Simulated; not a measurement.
# BeHg, r2SCAN: a self-consistent calculation at fixed positions

Program: an electronic-structure code (development build), plane waves with its own PAW datasets. The cell is a crystal's, with a point defect. It was generated, and needn't be a real material.

## Input

Lengths are in Å, energies in eV and positions fractional. Keys for the starting density, mixing and convergence are left out.

```yaml
crystal:
  lattice:
    - [0.007482, 2.550931, 2.542459]
    - [2.556543, 0.012376, 2.537565]
    - [2.558517, 2.548011, 0.010402]
  atoms:
    - { symbol: Be, position: [0.9747, 0.022226, 0.999558] }
    - { symbol: Hg, position: [0.211016, 0.226976, 0.276519] }
kpoints:
  mp_grid: { grid: [6, 6, 6], shift: [0.0, 0.5, 0.0] }
magnetization:
  spin_polarized: false
scf:
  occupations: { method: gaussian, width: 0.2109 }
  lower_state_search: "off"
hamiltonian:
  pseudopotentials: { kind: paw }
  xc: r2scan
basis:
  ecutwfc: 500
```

## Result

- Free energy: -13919.0915 eV per cell, -6959.5458 eV per atom (its zero depends on the PAW datasets)
- Energy extrapolated to zero smearing: -13919.0844 eV per cell
- Valence electrons: 22
- k-points at the start of the run: 108
- Spin: not polarised

Electrons near each atom are the smooth valence density's integral over a sphere (radii in Å: Be 1.31, Hg 1.40). The spheres may overlap, only waves up to 11 Å⁻¹ are summed, and the values aren't ionic charges.

| Atom | Electrons |
|---|---|
| Be 1 | 2.57 |
| Hg 2 | 18.95 |

Long-wave Fourier components of the smooth valence density, as its integral over the cell times exp(-iG·r), in electrons:

| h k l | d, Å | Re | Im |
|---|---|---|---|
| 1 1 1 | 2.949 | -2.22 | 12.0 |
| 1 0 0 | 2.938 | 3.47 | -11.8 |
| 0 0 1 | 2.933 | -1.54 | -12.0 |
| 0 1 0 | 2.930 | 2.28 | -12.1 |
| 0 1 1 | 2.554 | -10.4 | 0.19 |
| 1 0 1 | 2.543 | -10.3 | -0.78 |
| 1 1 0 | 2.535 | -9.49 | -4.04 |
| 1 1 2 | 1.805 | 6.40 | 0.36 |
| 1 2 1 | 1.801 | 5.99 | 2.30 |
| 2 1 1 | 1.801 | 5.71 | 2.89 |
| 1 -1 0 | 1.799 | 6.39 | 0.65 |
| 1 0 -1 | 1.797 | 5.84 | 2.55 |
| 0 1 -1 | 1.790 | 6.04 | 1.94 |
| 1 2 2 | 1.542 | 0.81 | -4.49 |

This state isn't known to be the ground state.
